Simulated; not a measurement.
# SCs2F6, a composed functional: a self-consistent calculation at fixed positions

Program: an electronic-structure code (development build), plane waves with its own PAW datasets. The cell is a known structure type with other elements put in, at an estimated volume. It was generated, and needn't be a real material.

## Input

Lengths are in Å, energies in eV and positions fractional. Keys for the starting density, mixing and convergence are left out.

```yaml
crystal:
  lattice:
    - [0.0, 4.46913, 4.46913]
    - [4.46913, 0.0, 4.46913]
    - [4.46913, 4.46913, 0.0]
  atoms:
    - { symbol: S, position: [0.0, 0.0, 0.0] }
    - { symbol: Cs, position: [0.25, 0.25, 0.25] }
    - { symbol: Cs, position: [0.75, 0.75, 0.75] }
    - { symbol: F, position: [0.79, 0.21, 0.21] }
    - { symbol: F, position: [0.21, 0.79, 0.21] }
    - { symbol: F, position: [0.21, 0.79, 0.79] }
    - { symbol: F, position: [0.79, 0.21, 0.79] }
    - { symbol: F, position: [0.21, 0.21, 0.79] }
    - { symbol: F, position: [0.79, 0.79, 0.21] }
kpoints:
  mp_grid: { grid: [2, 2, 2], shift: [0, 0, 0] }
magnetization:
  spin_polarized: false
scf:
  occupations: { method: methfessel_paxton, width: 0.0167 }
hamiltonian:
  pseudopotentials: { kind: paw }
  xc: { preset: r2scan0, exx: 0.39 }
basis:
  ecutwfc: 500
```

## Result

The hybrid ran on the mesh above. Its free energy and density were then corrected to a 4×4×4 mesh, by adding the change that an r2SCAN run showed between the two meshes.

- Free energy: -17133.9697 eV per cell, -1903.7744 eV per atom (its zero depends on the PAW datasets)
- Valence electrons: 66
- k-points at the start of the run: 3
- Spin: not polarised

Electrons near each atom are the smooth valence density's integral over a sphere (radii in Å: S 1.32, Cs 1.40, F 0.96). The spheres may overlap, only waves up to 11 Å⁻¹ are summed, and the values aren't ionic charges.

| Atom | Electrons |
|---|---|
| S 1 | 5.62 |
| Cs 2 | 6.69 |
| Cs 3 | 6.69 |
| F 4 | 6.74 |
| F 5 | 6.74 |
| F 6 | 6.74 |
| F 7 | 6.74 |
| F 8 | 6.74 |
| F 9 | 6.74 |

Long-wave Fourier components of the smooth valence density, as its integral over the cell times exp(-iG·r), in electrons:

| h k l | d, Å | Re | Im |
|---|---|---|---|
| 0 0 1 | 5.160 | 13.7 | 0.00 |
| 0 1 0 | 5.160 | 13.7 | 0.00 |
| 1 0 0 | 5.160 | 13.7 | 0.00 |
| 1 1 1 | 5.160 | 13.7 | 0.00 |
| 0 1 1 | 4.469 | 7.33 | 0.00 |
| 1 0 1 | 4.469 | 7.33 | 0.00 |
| 1 1 0 | 4.469 | 7.33 | 0.00 |
| 0 1 -1 | 3.160 | 0.42 | 0.00 |
| 1 0 -1 | 3.160 | 0.42 | 0.00 |
| 1 1 2 | 3.160 | 0.42 | 0.00 |
| 1 2 1 | 3.160 | 0.42 | 0.00 |
| 1 -1 0 | 3.160 | 0.42 | 0.00 |
| 2 1 1 | 3.160 | 0.42 | 0.00 |
| 0 1 2 | 2.695 | -0.22 | 0.00 |

This state isn't known to be the ground state.
